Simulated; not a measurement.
# Bi2K6, PBE: a self-consistent calculation at fixed positions

Program: an electronic-structure code (development build), plane waves with its own PAW datasets. The cell is strained, with displaced atoms. It was generated, and needn't be a real material.

## Input

Lengths are in Å, energies in eV and positions fractional. Keys for the starting density, mixing and convergence are left out.

```yaml
crystal:
  lattice:
    - [3.093123, 5.376658, -0.002292]
    - [-3.125197, 5.395176, -0.003719]
    - [0.002524, -0.006141, 10.95494]
  atoms:
    - { symbol: Bi, position: [0.293185, 0.302396, 0.203182] }
    - { symbol: Bi, position: [0.707031, 0.543276, 0.731812] }
    - { symbol: K, position: [0.964685, 0.98552, 0.256811] }
    - { symbol: K, position: [0.086405, 0.956807, 0.722484] }
    - { symbol: K, position: [0.337349, 0.340721, 0.577897] }
    - { symbol: K, position: [0.668437, 0.632277, 0.080325] }
    - { symbol: K, position: [0.346719, 0.318986, 0.928067] }
    - { symbol: K, position: [0.669545, 0.627614, 0.400239] }
kpoints:
  mp_grid: { grid: [4, 4, 2], shift: [0.0, 0.5, 0.0] }
magnetization:
  spin_polarized: false
scf:
  occupations: { method: fermi_dirac }
  lower_state_search: "off"
hamiltonian:
  pseudopotentials: { kind: paw }
  xc: pbe
basis:
  ecutwfc: 420
```

## Result

- Free energy: -34022.1376 eV per cell, -4252.7672 eV per atom (its zero depends on the PAW datasets)
- Energy extrapolated to zero smearing: -34022.1258 eV per cell
- Valence electrons: 84
- k-points at the start of the run: 16
- Spin: not polarised

Electrons near each atom are the smooth valence density's integral over a sphere (radii in Å: Bi 1.40, K 1.40). The spheres may overlap, only waves up to 11 Å⁻¹ are summed, and the values aren't ionic charges.

| Atom | Electrons |
|---|---|
| Bi 1 | 12.90 |
| Bi 2 | 12.89 |
| K 3 | 7.84 |
| K 4 | 7.86 |
| K 5 | 7.83 |
| K 6 | 7.83 |
| K 7 | 7.87 |
| K 8 | 7.82 |

Long-wave Fourier components of the smooth valence density, as the integral over the cell of the density times exp(-iG·r), in electrons:

| h k l | d, Å | Re | Im |
|---|---|---|---|
| 0 0 1 | 10.955 | 1.42 | -0.95 |
| 0 0 2 | 5.478 | -22.0 | -11.1 |
| 0 1 0 | 5.399 | -18.6 | -7.94 |
| 1 1 0 | 5.386 | -7.65 | -6.11 |
| 1 0 0 | 5.372 | -8.33 | -1.60 |
| 0 1 -1 | 4.845 | 3.45 | 1.92 |
| 0 1 1 | 4.841 | -4.90 | -9.77 |
| 1 1 -1 | 4.835 | -14.3 | -5.53 |
| 1 1 1 | 4.831 | 4.50 | 11.4 |
| 1 0 -1 | 4.823 | 3.00 | -2.71 |
| 1 0 1 | 4.823 | -7.88 | -4.33 |
| 0 1 -2 | 3.847 | -2.08 | -2.05 |
| 0 1 2 | 3.843 | -10.7 | 3.26 |
| 1 1 -2 | 3.842 | -10.5 | 3.26 |

This state isn't known to be the ground state.
